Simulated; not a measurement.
# RhHg2O2Cl2Ti2, r2SCAN: a self-consistent calculation at fixed positions

Program: an electronic-structure code (development build), plane waves with its own PAW datasets. The cell is a stack of two films. It was generated, and needn't be a real material.

## Input

Lengths are in Å, energies in eV and positions fractional. Keys for the starting density, mixing and convergence are left out.

```yaml
crystal:
  lattice:
    - [3.222672, 0.017791, 0.015233]
    - [-0.023325, -4.047411, -0.150974]
    - [0.063158, 0.477453, 13.210813]
  atoms:
    - { symbol: Rh, position: [0.462959, 0.177905, 0.080106], spin: 1.0 }
    - { symbol: Hg, position: [0.042184, 0.675638, 0.098787], spin: 0.0 }
    - { symbol: Hg, position: [0.048368, 0.175974, 0.285182], spin: 0.0 }
    - { symbol: O, position: [0.858634, 0.513215, 0.792083], spin: 0.0 }
    - { symbol: O, position: [0.296945, 0.063245, 0.856878], spin: 0.0 }
    - { symbol: Cl, position: [0.322123, 0.031263, 0.64127], spin: 0.0 }
    - { symbol: Cl, position: [0.861953, 0.568875, 0.433836], spin: 0.0 }
    - { symbol: Ti, position: [0.81877, 0.015996, 0.741463], spin: 1.0 }
    - { symbol: Ti, position: [0.387426, 0.554324, 0.887516], spin: 1.0 }
kpoints:
  mp_grid: { grid: [6, 5, 2], shift: [0.0, 0.0, 0.5] }
magnetization:
  spin_polarized: true
scf:
  occupations: { method: fermi_dirac, width: 0.128 }
hamiltonian:
  pseudopotentials: { kind: paw }
  xc: r2scan
basis:
  ecutwfc: 500
```

## Result

- Free energy: -42389.1741 eV per cell, -4709.9082 eV per atom (its zero depends on the PAW datasets)
- Energy extrapolated to zero smearing: -42389.0380 eV per cell
- Valence electrons: 107
- k-points at the start of the run: 30
- Spin: collinear
- Total spin moment of the cell: about 2.0 μB

Electrons near each atom are the smooth valence density's integral over a sphere (radii in Å: Rh 1.40, Hg 1.40, O 0.95, Cl 1.28, Ti 1.40). The spheres may overlap, only waves up to 11 Å⁻¹ are summed, and the values aren't ionic charges. The spin moments are the program's own, from other spheres that don't overlap.

| Atom | Electrons | Spin moment, μB |
|---|---|---|
| Rh 1 | 16.29 | -0.09 |
| Hg 2 | 18.89 | 0.00 |
| Hg 3 | 18.46 | 0.01 |
| O 4 | 5.76 | -0.02 |
| O 5 | 5.71 | -0.03 |
| Cl 6 | 6.55 | 0.01 |
| Cl 7 | 6.17 | 0.01 |
| Ti 8 | 11.59 | 0.74 |
| Ti 9 | 11.06 | 0.63 |

Long-wave Fourier components of the smooth valence density, as its integral over the cell times exp(-iG·r), in electrons:

| h k l | d, Å | Re | Im |
|---|---|---|---|
| 0 0 1 | 13.183 | 29.0 | -6.39 |
| 0 0 2 | 6.592 | -14.1 | -6.01 |
| 0 0 3 | 4.394 | -3.09 | -21.6 |
| 0 1 0 | 4.039 | 6.09 | -10.2 |
| 0 1 -1 | 3.944 | 3.25 | 1.36 |
| 0 1 1 | 3.785 | -14.8 | 5.37 |
| 0 1 -2 | 3.562 | -19.4 | 21.6 |
| 0 1 2 | 3.337 | -9.28 | 3.16 |
| 0 0 4 | 3.296 | -12.5 | -25.6 |
| 1 0 0 | 3.222 | 14.1 | -9.50 |
| 1 0 1 | 3.137 | -14.6 | -25.6 |
| 1 0 -1 | 3.124 | -0.85 | 4.56 |
| 0 1 -3 | 3.089 | 3.83 | -13.9 |
| 1 0 2 | 2.905 | -17.0 | -5.76 |

This state isn't known to be the ground state.
